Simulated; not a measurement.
# LaSe, PBE: a self-consistent calculation at fixed positions

Program: an electronic-structure code (development build), plane waves with its own PAW datasets. The cell matches entry 9008662 of the Crystallography Open Database, at 0.960 times its volume per atom.

## Input

Lengths are in Å, energies in eV and positions fractional. Keys for the starting density, mixing and convergence are left out.

```yaml
crystal:
  lattice:
    - [0.0, 2.98943561, 2.98943561]
    - [2.98943561, 0.0, 2.98943561]
    - [2.98943561, 2.98943561, 0.0]
  atoms:
    - { symbol: La, position: [0.0, 0.0, 0.0] }
    - { symbol: Se, position: [0.5, 0.5, 0.5] }
kpoints:
  mp_grid: { grid: [5, 5, 5], shift: [0.0, 0.0, 0.0] }
magnetization:
  spin_polarized: true
scf:
  occupations: { method: fermi_dirac, width: 0.0654 }
hamiltonian:
  pseudopotentials: { kind: paw }
  xc: pbe
basis:
  ecutwfc: 420
```

## Result

- Free energy: -11723.1289 eV per cell, -5861.5645 eV per atom (its zero depends on the PAW datasets)
- Energy extrapolated to zero smearing: -11723.1182 eV per cell
- Valence electrons: 27
- k-points at the start of the run: 10
- Spin: collinear, with every site's spin moment under 0.01 μB

Electrons near each atom are the smooth valence density's integral over a sphere (radii in Å: La 1.40, Se 1.40). The spheres may overlap, only waves up to 11 Å⁻¹ are summed, and the values aren't ionic charges.

| Atom | Electrons |
|---|---|
| La 1 | 8.27 |
| Se 2 | 15.26 |

Long-wave Fourier components of the smooth valence density, as its integral over the cell times exp(-iG·r), in electrons:

| h k l | d, Å | Re | Im |
|---|---|---|---|
| 0 0 1 | 3.452 | -6.91 | 0.00 |
| 0 1 0 | 3.452 | -6.91 | 0.00 |
| 1 0 0 | 3.452 | -6.91 | 0.00 |
| 1 1 1 | 3.452 | -6.91 | 0.00 |
| 0 1 1 | 2.989 | 14.9 | 0.00 |
| 1 0 1 | 2.989 | 14.9 | 0.00 |
| 1 1 0 | 2.989 | 14.9 | 0.00 |
| 0 1 -1 | 2.114 | 9.94 | 0.00 |
| 1 0 -1 | 2.114 | 9.94 | 0.00 |
| 1 1 2 | 2.114 | 9.94 | 0.00 |
| 1 2 1 | 2.114 | 9.94 | 0.00 |
| 1 -1 0 | 2.114 | 9.94 | 0.00 |
| 2 1 1 | 2.114 | 9.94 | 0.00 |
| 0 1 2 | 1.803 | -6.04 | 0.00 |

This state isn't known to be the ground state.
